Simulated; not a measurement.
# C4W4BeS, r2SCAN: a self-consistent calculation at fixed positions

Program: an electronic-structure code (development build), plane waves with its own PAW datasets. The cell is a stack of two films. It was generated, and needn't be a real material.

## Input

Lengths are in Å, energies in eV and positions fractional. Keys for the starting density, mixing and convergence are left out.

```yaml
crystal:
  lattice:
    - [3.274144, 0.026832, -0.040783]
    - [1.660309, 2.761933, -0.059076]
    - [-0.151251, -0.165663, 11.783395]
  atoms:
    - { symbol: C, position: [0.433665, 0.758845, 0.039589] }
    - { symbol: C, position: [0.740195, 0.102105, 0.210985] }
    - { symbol: C, position: [0.09792, 0.420787, 0.372986] }
    - { symbol: C, position: [0.421027, 0.772972, 0.536588] }
    - { symbol: W, position: [0.055977, 0.48201, 0.123019], spin: 1.0 }
    - { symbol: W, position: [0.423234, 0.765335, 0.286222], spin: 1.0 }
    - { symbol: W, position: [0.759462, 0.082121, 0.454944], spin: 1.0 }
    - { symbol: W, position: [0.075871, 0.440884, 0.620975], spin: 1.0 }
    - { symbol: Be, position: [0.955348, 0.937383, 0.813468] }
    - { symbol: S, position: [0.298639, 0.248095, 0.88434] }
kpoints:
  mp_grid: { grid: [6, 7, 2], shift: [0.5, 0.5, 0.5] }
magnetization:
  spin_polarized: true
scf:
  occupations: { method: fermi_dirac }
hamiltonian:
  pseudopotentials: { kind: paw }
  xc: r2scan
basis:
  ecutwfc: 500
```

## Result

- Free energy: -43585.9943 eV per cell, -4358.5994 eV per atom (its zero depends on the PAW datasets)
- Energy extrapolated to zero smearing: -43585.9211 eV per cell
- Valence electrons: 80
- k-points at the start of the run: 42
- Spin: collinear, with every site's spin moment under 0.01 μB

Electrons near each atom are the smooth valence density's integral over a sphere (radii in Å: C 1.06, W 1.40, Be 1.31, S 1.32). The spheres may overlap, only waves up to 11 Å⁻¹ are summed, and the values aren't ionic charges.

| Atom | Electrons |
|---|---|
| C 1 | 3.89 |
| C 2 | 4.51 |
| C 3 | 4.46 |
| C 4 | 4.41 |
| W 5 | 13.32 |
| W 6 | 13.71 |
| W 7 | 13.64 |
| W 8 | 12.80 |
| Be 9 | 2.50 |
| S 10 | 5.56 |

Long-wave Fourier components of the smooth valence density, as its integral over the cell times exp(-iG·r), in electrons:

| h k l | d, Å | Re | Im |
|---|---|---|---|
| 0 0 1 | 11.777 | -12.7 | -17.9 |
| 0 0 2 | 5.889 | 2.81 | -7.38 |
| 0 0 3 | 3.926 | -3.58 | 3.27 |
| 0 0 4 | 2.944 | -7.66 | -2.33 |
| 1 1 0 | 2.832 | -8.47 | 0.74 |
| 1 0 0 | 2.792 | 4.27 | -4.72 |
| 1 1 -1 | 2.776 | -0.87 | 1.75 |
| 0 1 0 | 2.747 | -5.55 | 0.16 |
| 1 1 1 | 2.731 | -5.96 | -6.56 |
| 1 0 -1 | 2.721 | -2.34 | -9.01 |
| 1 0 1 | 2.713 | 1.33 | -0.73 |
| 0 1 -1 | 2.692 | -9.90 | 3.36 |
| 0 1 1 | 2.659 | 1.69 | 0.02 |
| 1 1 -2 | 2.589 | 0.26 | -5.28 |

This state isn't known to be the ground state.
